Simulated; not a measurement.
# SrSn2Ag2, r2SCAN: a self-consistent calculation at fixed positions

Program: an electronic-structure code (development build), plane waves with its own PAW datasets. The cell is strained, with displaced atoms. It was generated, and needn't be a real material.

## Input

Lengths are in Å, energies in eV and positions fractional. Keys for the starting density, mixing and convergence are left out.

```yaml
crystal:
  lattice:
    - [0.086337, 4.652904, 0.013126]
    - [4.726975, 0.086337, 0.035574]
    - [2.361979, 2.353136, -5.807541]
  atoms:
    - { symbol: Sr, position: [0.985978, 0.005548, 0.977714] }
    - { symbol: Sn, position: [0.359861, 0.383003, 0.276129] }
    - { symbol: Sn, position: [0.677819, 0.604243, 0.732775] }
    - { symbol: Ag, position: [0.687611, 0.203391, 0.52433] }
    - { symbol: Ag, position: [0.27998, 0.759447, 0.495179] }
kpoints:
  mp_grid: { grid: [4, 4, 3], shift: [0.5, 0.0, 0.0] }
magnetization:
  spin_polarized: false
scf:
  occupations: { method: fermi_dirac }
  lower_state_search: "off"
hamiltonian:
  pseudopotentials: { kind: paw }
  xc: r2scan
basis:
  ecutwfc: 500
```

## Result

- Free energy: -30841.6596 eV per cell, -6168.3319 eV per atom (its zero depends on the PAW datasets)
- Energy extrapolated to zero smearing: -30841.6262 eV per cell
- Valence electrons: 76
- k-points at the start of the run: 24
- Spin: not polarised

Electrons near each atom are the smooth valence density's integral over a sphere (radii in Å: Sr 1.40, Sn 1.40, Ag 1.40). The spheres may overlap, only waves up to 11 Å⁻¹ are summed, and the values aren't ionic charges.

| Atom | Electrons |
|---|---|
| Sr 1 | 7.98 |
| Sn 2 | 12.35 |
| Sn 3 | 12.37 |
| Ag 4 | 18.23 |
| Ag 5 | 18.22 |

Long-wave Fourier components of the smooth valence density, as its integral over the cell times exp(-iG·r), in electrons:

| h k l | d, Å | Re | Im |
|---|---|---|---|
| 0 0 1 | 5.831 | -29.1 | 3.24 |
| 0 1 0 | 4.402 | -4.33 | -0.25 |
| 0 1 1 | 4.356 | -7.34 | 0.39 |
| 1 0 0 | 4.327 | -13.7 | 1.02 |
| 1 0 1 | 4.312 | -3.46 | 4.04 |
| 1 1 1 | 3.377 | -2.21 | -4.90 |
| 1 -1 0 | 3.255 | -5.22 | -1.63 |
| 0 1 -1 | 3.024 | 10.0 | -1.17 |
| 1 0 -1 | 2.990 | 28.5 | -0.04 |
| 0 1 2 | 2.980 | 19.0 | 0.87 |
| 1 0 2 | 2.975 | 13.4 | -0.41 |
| 1 1 0 | 2.941 | 24.2 | 5.23 |
| 0 0 2 | 2.916 | 12.9 | -0.87 |
| 1 1 2 | 2.904 | 25.4 | 4.05 |

This state isn't known to be the ground state.
